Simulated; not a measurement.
# Sc4Cd4Au4, r2SCAN: a self-consistent calculation at fixed positions

Program: an electronic-structure code (development build), plane waves with its own PAW datasets. The cell is a known structure type with other elements put in, at an estimated volume. It was generated, and needn't be a real material.

## Input

Lengths are in Å, energies in eV and positions fractional. Keys for the starting density, mixing and convergence are left out.

```yaml
crystal:
  lattice:
    - [7.0763, 0.0, 0.0]
    - [0.0, 4.187323, 0.0]
    - [0.0, 0.0, 8.470591]
  atoms:
    - { symbol: Sc, position: [0.04325, 0.25, 0.6799] }
    - { symbol: Sc, position: [0.45675, 0.75, 0.1799] }
    - { symbol: Sc, position: [0.54325, 0.25, 0.8201] }
    - { symbol: Sc, position: [0.95675, 0.75, 0.3201] }
    - { symbol: Cd, position: [0.1398, 0.25, 0.05949] }
    - { symbol: Cd, position: [0.3602, 0.75, 0.55949] }
    - { symbol: Cd, position: [0.6398, 0.25, 0.44051] }
    - { symbol: Cd, position: [0.8602, 0.75, 0.94051] }
    - { symbol: Au, position: [0.24977, 0.25, 0.36901] }
    - { symbol: Au, position: [0.25023, 0.75, 0.86901] }
    - { symbol: Au, position: [0.74977, 0.25, 0.13099] }
    - { symbol: Au, position: [0.75023, 0.75, 0.63099] }
kpoints:
  mp_grid: { grid: [3, 4, 2], shift: [0.5, 0.0, 0.0] }
magnetization:
  spin_polarized: false
scf:
  occupations: { method: fermi_dirac }
  lower_state_search: "off"
hamiltonian:
  pseudopotentials: { kind: paw }
  xc: r2scan
basis:
  ecutwfc: 500
```

## Result

- Free energy: -94295.8789 eV per cell, -7857.9899 eV per atom (its zero depends on the PAW datasets)
- Energy extrapolated to zero smearing: -94295.7285 eV per cell
- Valence electrons: 200
- k-points at the start of the run: 12
- Spin: not polarised

Electrons near each atom are the smooth valence density's integral over a sphere (radii in Å: Sc 1.40, Cd 1.40, Au 1.40). The spheres may overlap, only waves up to 11 Å⁻¹ are summed, and the values aren't ionic charges.

| Atom | Electrons |
|---|---|
| Sc 1 | 9.30 |
| Sc 2 | 9.30 |
| Sc 3 | 9.30 |
| Sc 4 | 9.30 |
| Cd 5 | 18.91 |
| Cd 6 | 18.91 |
| Cd 7 | 18.91 |
| Cd 8 | 18.91 |
| Au 9 | 18.00 |
| Au 10 | 18.00 |
| Au 11 | 18.00 |
| Au 12 | 18.00 |

Long-wave Fourier components of the smooth valence density, as its integral over the cell times exp(-iG·r), in electrons:

| h k l | d, Å | Re | Im |
|---|---|---|---|
| 1 0 1 | 5.431 | 26.8 | 0.00 |
| 1 0 -1 | 5.431 | 26.8 | 0.00 |
| 0 0 2 | 4.235 | 22.7 | 0.00 |
| 0 1 1 | 3.754 | -36.4 | 0.00 |
| 0 1 -1 | 3.754 | 36.4 | 0.00 |
| 1 0 2 | 3.634 | 16.7 | 0.00 |
| 1 0 -2 | 3.634 | -16.7 | 0.00 |
| 2 0 0 | 3.538 | -40.2 | 0.00 |
| 1 1 1 | 3.316 | -3.48 | 0.00 |
| 1 1 -1 | 3.316 | -3.48 | 0.00 |
| 1 -1 1 | 3.316 | 3.48 | 0.00 |
| 1 -1 -1 | 3.316 | 3.48 | 0.00 |
| 2 0 1 | 3.265 | -8.07 | 0.00 |
| 2 0 -1 | 3.265 | 8.07 | 0.00 |

This state isn't known to be the ground state.
